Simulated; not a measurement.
# Ni2Co2O6, a composed functional: a self-consistent calculation at fixed positions

Program: an electronic-structure code (development build), plane waves with its own PAW datasets. The cell is a known structure type with other elements put in, at an estimated volume. It was generated, and needn't be a real material.

## Input

Lengths are in Å, energies in eV and positions fractional. Keys for the starting density, mixing and convergence are left out.

```yaml
crystal:
  lattice:
    - [2.463707, 4.267259, 0.0]
    - [-2.463707, 4.267259, 0.0]
    - [0.0, -2.84484, 4.501826]
  atoms:
    - { symbol: Ni, position: [0.3506, 0.3506, 0.0518], spin: 2.0 }
    - { symbol: Ni, position: [0.6494, 0.6494, 0.9482], spin: 2.0 }
    - { symbol: Co, position: [0.1445, 0.1445, 0.4335], spin: 3.0 }
    - { symbol: Co, position: [0.8555, 0.8555, 0.5665], spin: 3.0 }
    - { symbol: O, position: [0.5606, 0.9482, 0.7365] }
    - { symbol: O, position: [0.2277, 0.5606, 0.7365] }
    - { symbol: O, position: [0.9482, 0.2277, 0.7365] }
    - { symbol: O, position: [0.4394, 0.0518, 0.2635] }
    - { symbol: O, position: [0.7723, 0.4394, 0.2635] }
    - { symbol: O, position: [0.0518, 0.7723, 0.2635] }
kpoints:
  mp_grid: { grid: [5, 5, 4], shift: [0.5, 0.5, 0.5] }
magnetization:
  spin_polarized: true
scf:
  occupations: { method: fermi_dirac }
hamiltonian:
  pseudopotentials: { kind: paw }
  xc: { exchange: r2scan, correlation: pbesol }
basis:
  ecutwfc: 500
```

## Result

- Free energy: -25386.9541 eV per cell, -2538.6954 eV per atom (its zero depends on the PAW datasets)
- Energy extrapolated to zero smearing: -25386.8840 eV per cell
- Valence electrons: 106
- k-points at the start of the run: 50
- Spin: collinear
- Total spin moment of the cell: about 2.0 μB

Electrons near each atom are the smooth valence density's integral over a sphere (radii in Å: Ni 1.38, Co 1.39, O 0.95). The spheres may overlap, only waves up to 11 Å⁻¹ are summed, and the values aren't ionic charges. The spin moments are the program's own, from other spheres that don't overlap.

| Atom | Electrons | Spin moment, μB |
|---|---|---|
| Ni 1 | 17.69 | 1.32 |
| Ni 2 | 17.69 | 1.32 |
| Co 3 | 17.80 | -0.24 |
| Co 4 | 17.80 | -0.24 |
| O 5 | 5.72 | -0.03 |
| O 6 | 5.72 | -0.03 |
| O 7 | 5.72 | -0.03 |
| O 8 | 5.72 | -0.03 |
| O 9 | 5.72 | -0.03 |
| O 10 | 5.72 | -0.03 |

Long-wave Fourier components of the smooth valence density, as its integral over the cell times exp(-iG·r), in electrons:

| h k l | d, Å | Re | Im |
|---|---|---|---|
| 0 0 1 | 4.502 | 0.24 | 0.00 |
| 1 0 0 | 4.069 | 1.09 | 0.00 |
| 1 1 -1 | 4.069 | 1.09 | 0.00 |
| 0 1 0 | 4.069 | 1.09 | 0.00 |
| 1 1 0 | 3.607 | -18.2 | 0.00 |
| 1 0 -1 | 3.607 | -18.2 | 0.00 |
| 0 1 -1 | 3.607 | -18.2 | 0.00 |
| 1 0 1 | 2.648 | -38.7 | 0.00 |
| 0 1 1 | 2.648 | -38.7 | 0.00 |
| 1 1 -2 | 2.648 | -38.7 | 0.00 |
| 1 -1 0 | 2.464 | 35.4 | 0.00 |
| 2 1 -1 | 2.464 | 35.4 | 0.00 |
| 1 2 -1 | 2.464 | 35.4 | 0.00 |
| 1 0 -2 | 2.282 | -3.98 | 0.00 |

This state isn't known to be the ground state.
